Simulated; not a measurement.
# B3Ni4, r2SCAN: a self-consistent calculation at fixed positions

Program: an electronic-structure code (development build), plane waves with its own PAW datasets. The cell is a crystal's, with a point defect. It was generated, and needn't be a real material.

## Input

Lengths are in Å, energies in eV and positions fractional. Keys for the starting density, mixing and convergence are left out.

```yaml
crystal:
  lattice:
    - [4.619708, -0.070603, -0.055784]
    - [-0.040789, 2.584867, -0.007163]
    - [-0.06296, -0.013994, 5.16832]
  atoms:
    - { symbol: B, position: [0.181675, 0.237541, 0.545347] }
    - { symbol: B, position: [0.316831, 0.805491, 0.072131] }
    - { symbol: B, position: [0.77199, 0.789619, 0.408364] }
    - { symbol: Ni, position: [0.999897, 0.257084, 0.194153] }
    - { symbol: Ni, position: [0.511602, 0.772232, 0.71287] }
    - { symbol: Ni, position: [0.496547, 0.204077, 0.320341] }
    - { symbol: Ni, position: [0.031527, 0.759383, 0.759999] }
kpoints:
  mp_grid: { grid: [4, 7, 4], shift: [0.5, 0.5, 0.0] }
magnetization:
  spin_polarized: false
scf:
  occupations: { method: fermi_dirac }
  lower_state_search: "off"
hamiltonian:
  pseudopotentials: { kind: paw }
  xc: r2scan
basis:
  ecutwfc: 500
```

## Result

- Free energy: -23848.5793 eV per cell, -3406.9399 eV per atom (its zero depends on the PAW datasets)
- Energy extrapolated to zero smearing: -23848.5235 eV per cell
- Valence electrons: 81
- k-points at the start of the run: 56
- Spin: not polarised

Electrons near each atom are the smooth valence density's integral over a sphere (radii in Å: B 1.15, Ni 1.38). The spheres may overlap, only waves up to 11 Å⁻¹ are summed, and the values aren't ionic charges.

| Atom | Electrons |
|---|---|
| B 1 | 3.49 |
| B 2 | 3.16 |
| B 3 | 3.48 |
| Ni 4 | 18.61 |
| Ni 5 | 18.32 |
| Ni 6 | 19.17 |
| Ni 7 | 18.66 |

Long-wave Fourier components of the smooth valence density, as the integral over the cell of the density times exp(-iG·r), in electrons:

| h k l | d, Å | Re | Im |
|---|---|---|---|
| 0 0 1 | 5.167 | -6.18 | 0.49 |
| 1 0 0 | 4.617 | 0.04 | -4.11 |
| 1 0 -1 | 3.485 | 11.7 | -1.56 |
| 1 0 1 | 3.402 | 16.1 | -1.59 |
| 0 1 0 | 2.584 | 6.34 | 1.38 |
| 0 0 2 | 2.584 | -39.4 | -2.99 |
| 0 1 -1 | 2.317 | 41.2 | 0.13 |
| 2 0 0 | 2.308 | 43.8 | -5.63 |
| 0 1 1 | 2.305 | -44.9 | -0.90 |
| 1 -1 0 | 2.285 | -5.25 | 0.93 |
| 1 0 -2 | 2.278 | -1.73 | 10.7 |
| 1 0 2 | 2.232 | -3.05 | -8.47 |
| 1 1 0 | 2.225 | -4.30 | -1.26 |
| 2 0 -1 | 2.127 | -8.99 | -0.21 |

This state isn't known to be the ground state. Spin polarisation was switched off, and a magnetic state may lie much lower.
